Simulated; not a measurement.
# BO4GeLi, ωPBEh: a self-consistent calculation at fixed positions

Program: an electronic-structure code (development build), plane waves with its own PAW datasets. The cell is strained, with displaced atoms. It was generated, and needn't be a real material.

## Input

Lengths are in Å, energies in eV and positions fractional. Keys for the starting density, mixing and convergence are left out.

```yaml
crystal:
  lattice:
    - [-0.021536, 4.575322, -0.011047]
    - [4.547031, -0.021536, -0.015617]
    - [2.274719, 2.285361, -3.48986]
  atoms:
    - { symbol: B, position: [0.732605, 0.251783, 0.518308] }
    - { symbol: O, position: [0.367537, 0.298991, 0.747176] }
    - { symbol: O, position: [0.712098, 0.197316, 0.205027] }
    - { symbol: O, position: [0.862385, 0.978824, 0.748022] }
    - { symbol: O, position: [0.021737, 0.593804, 0.31031] }
    - { symbol: Ge, position: [0.987079, 0.972956, 0.017277] }
    - { symbol: Li, position: [0.499018, 0.520275, 0.007169] }
kpoints:
  mp_grid: { grid: [3, 3, 3], shift: [0, 0, 0] }
magnetization:
  spin_polarized: false
scf:
  occupations: { method: fermi_dirac, width: 0.0503 }
hamiltonian:
  pseudopotentials: { kind: paw }
  xc: wpbeh
basis:
  ecutwfc: 420
```

## Result

The hybrid ran on the mesh above. Its free energy and density were then corrected to a 5×5×5 mesh, by adding the change that a PBE run showed between the two meshes.

- Free energy: -6930.0527 eV per cell, -990.0075 eV per atom (its zero depends on the PAW datasets)
- Valence electrons: 44
- k-points at the start of the run: 14
- Spin: not polarised

Electrons near each atom are the smooth valence density's integral over a sphere (radii in Å: B 1.15, O 0.95, Ge 1.40, Li 1.40). The spheres may overlap, only waves up to 11 Å⁻¹ are summed, and the values aren't ionic charges.

| Atom | Electrons |
|---|---|
| B 1 | 3.82 |
| O 2 | 5.90 |
| O 3 | 5.80 |
| O 4 | 5.99 |
| O 5 | 5.92 |
| Ge 6 | 15.74 |
| Li 7 | 3.26 |

Long-wave Fourier components of the smooth valence density, as the integral over the cell of the density times exp(-iG·r), in electrons:

| h k l | d, Å | Re | Im |
|---|---|---|---|
| 1 0 1 | 3.830 | 10.3 | -3.63 |
| 0 1 1 | 3.817 | 12.8 | 5.97 |
| 1 0 0 | 3.813 | 12.0 | 6.70 |
| 0 1 0 | 3.793 | 9.23 | -5.66 |
| 0 0 1 | 3.476 | 10.2 | -0.49 |
| 1 -1 0 | 3.240 | 9.30 | -1.25 |
| 1 1 1 | 3.210 | 10.0 | 0.14 |
| 1 -1 -1 | 2.372 | 12.8 | -11.7 |
| 1 -1 1 | 2.369 | 8.41 | 12.3 |
| 1 1 2 | 2.368 | 9.35 | -13.8 |
| 1 1 0 | 2.349 | 10.7 | 12.8 |
| 2 0 1 | 2.288 | -1.51 | -0.86 |
| 0 2 1 | 2.273 | 0.53 | 3.84 |
| 1 0 2 | 2.072 | 6.24 | -0.30 |

This state isn't known to be the ground state.
